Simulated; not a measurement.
# Ni2Cr4O8, a composed functional: a self-consistent calculation at fixed positions

Program: an electronic-structure code (development build), plane waves with its own PAW datasets. The cell matches entry 2009226 of the Crystallography Open Database, at 0.983 times its volume per atom.

## Input

Lengths are in Å, energies in eV and positions fractional. Keys for the starting density, mixing and convergence are left out.

```yaml
crystal:
  lattice:
    - [0.0, 4.13068963, 4.13068963]
    - [4.13068963, 0.0, 4.13068963]
    - [4.13068963, 4.13068963, 0.0]
  atoms:
    - { symbol: Ni, position: [0.375, 0.375, 0.375] }
    - { symbol: Ni, position: [0.625, 0.625, 0.625] }
    - { symbol: Cr, position: [0.0, 0.0, 0.5] }
    - { symbol: Cr, position: [0.0, 0.5, 0.0] }
    - { symbol: Cr, position: [0.0, 0.0, 0.0] }
    - { symbol: Cr, position: [0.5, 0.0, 0.0] }
    - { symbol: O, position: [0.2386, 0.2385, 0.2385] }
    - { symbol: O, position: [0.2156, 0.7615, 0.7614] }
    - { symbol: O, position: [0.2385, 0.2386, 0.7844] }
    - { symbol: O, position: [0.7615, 0.2156, 0.7615] }
    - { symbol: O, position: [0.7844, 0.2385, 0.2385] }
    - { symbol: O, position: [0.7615, 0.7614, 0.7615] }
    - { symbol: O, position: [0.2385, 0.7844, 0.2386] }
    - { symbol: O, position: [0.7614, 0.7615, 0.2156] }
kpoints:
  mp_grid: { grid: [4, 4, 4], shift: [0.0, 0.0, 0.0] }
magnetization:
  spin_polarized: false
scf:
  occupations: { method: gaussian, width: 0.0242 }
  lower_state_search: "off"
hamiltonian:
  pseudopotentials: { kind: paw }
  xc: { exchange: r2scan, correlation: pbesol }
basis:
  ecutwfc: 500
```

## Result

- Free energy: -29804.1583 eV per cell, -2128.8685 eV per atom (its zero depends on the PAW datasets)
- Energy extrapolated to zero smearing: -29804.1540 eV per cell
- Valence electrons: 140
- k-points at the start of the run: 13
- Spin: not polarised

Electrons near each atom are the smooth valence density's integral over a sphere (radii in Å: Ni 1.38, Cr 1.40, O 0.95). The spheres may overlap, only waves up to 11 Å⁻¹ are summed, and the values aren't ionic charges.

| Atom | Electrons |
|---|---|
| Ni 1 | 17.85 |
| Ni 2 | 17.85 |
| Cr 3 | 14.22 |
| Cr 4 | 14.22 |
| Cr 5 | 14.22 |
| Cr 6 | 14.22 |
| O 7 | 5.78 |
| O 8 | 5.78 |
| O 9 | 5.78 |
| O 10 | 5.78 |
| O 11 | 5.78 |
| O 12 | 5.78 |
| O 13 | 5.78 |
| O 14 | 5.78 |

Long-wave Fourier components of the smooth valence density, as its integral over the cell times exp(-iG·r), in electrons:

| h k l | d, Å | Re | Im |
|---|---|---|---|
| 0 0 1 | 4.770 | 5.35 | 0.00 |
| 0 1 0 | 4.770 | 5.35 | 0.00 |
| 1 0 0 | 4.770 | 5.35 | 0.00 |
| 1 1 1 | 4.770 | -5.35 | 0.00 |
| 0 1 -1 | 2.921 | 27.5 | 0.00 |
| 1 0 -1 | 2.921 | 27.5 | 0.00 |
| 1 1 2 | 2.921 | -27.5 | 0.00 |
| 1 2 1 | 2.921 | -27.5 | 0.00 |
| 1 -1 0 | 2.921 | 27.5 | 0.00 |
| 2 1 1 | 2.921 | -27.5 | 0.00 |
| 0 1 2 | 2.491 | 32.5 | 0.00 |
| 0 2 1 | 2.491 | 32.5 | 0.00 |
| 1 0 2 | 2.491 | 32.5 | 0.00 |
| 1 1 -1 | 2.491 | -32.5 | 0.00 |

This state isn't known to be the ground state.
